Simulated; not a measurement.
# H2Y2C, r2SCAN: a self-consistent calculation at fixed positions

Program: an electronic-structure code (development build), plane waves with its own PAW datasets. The cell matches entry 1531885 of the Crystallography Open Database, at 1.044 times its volume per atom.

## Input

Lengths are in Å, energies in eV and positions fractional. Keys for the starting density, mixing and convergence are left out.

```yaml
crystal:
  lattice:
    - [1.854217, 3.211596, 0.0]
    - [-1.854217, 3.211596, 0.0]
    - [0.0, 0.0, 6.083979]
  atoms:
    - { symbol: H, position: [0.3333, 0.3334, 0.607] }
    - { symbol: H, position: [0.6667, 0.6666, 0.393] }
    - { symbol: "Y", position: [0.3333, 0.3334, 0.2265] }
    - { symbol: "Y", position: [0.6667, 0.6666, 0.7735] }
    - { symbol: C, position: [0.0, 0.0, 0.0] }
kpoints:
  mp_grid: { grid: [6, 6, 3], shift: [0.0, 0.0, 0.5] }
magnetization:
  spin_polarized: false
scf:
  occupations: { method: cold, width: 0.1823 }
  lower_state_search: "off"
hamiltonian:
  pseudopotentials: { kind: paw }
  xc: r2scan
basis:
  ecutwfc: 500
```

## Result

- Free energy: -8006.3994 eV per cell, -1601.2799 eV per atom (its zero depends on the PAW datasets)
- Energy extrapolated to zero smearing: -8006.3990 eV per cell
- Valence electrons: 28
- k-points at the start of the run: 34
- Spin: not polarised

Electrons near each atom are the smooth valence density's integral over a sphere (radii in Å: H 0.66, Y 1.40, C 1.06). The spheres may overlap, only waves up to 11 Å⁻¹ are summed, and the values aren't ionic charges.

| Atom | Electrons |
|---|---|
| H 1 | 0.69 |
| H 2 | 0.69 |
| Y 3 | 8.87 |
| Y 4 | 8.87 |
| C 5 | 3.66 |

Long-wave Fourier components of the smooth valence density, as its integral over the cell times exp(-iG·r), in electrons:

| h k l | d, Å | Re | Im |
|---|---|---|---|
| 0 0 1 | 6.084 | 4.93 | 0.00 |
| 0 1 0 | 3.212 | -3.81 | 0.00 |
| 1 0 0 | 3.212 | -3.81 | 0.00 |
| 1 1 0 | 3.212 | -3.81 | 0.00 |
| 0 0 2 | 3.042 | -7.31 | 0.00 |
| 0 1 1 | 2.840 | -5.39 | 0.00 |
| 0 1 -1 | 2.840 | 9.88 | 0.00 |
| 1 0 1 | 2.840 | -5.39 | 0.00 |
| 1 0 -1 | 2.840 | 9.88 | 0.00 |
| 1 1 1 | 2.840 | 9.88 | 0.00 |
| 1 1 -1 | 2.840 | -5.39 | 0.00 |
| 0 1 2 | 2.208 | 1.91 | 0.00 |
| 0 1 -2 | 2.208 | 7.27 | 0.00 |
| 1 0 2 | 2.208 | 1.90 | 0.00 |

This state isn't known to be the ground state.
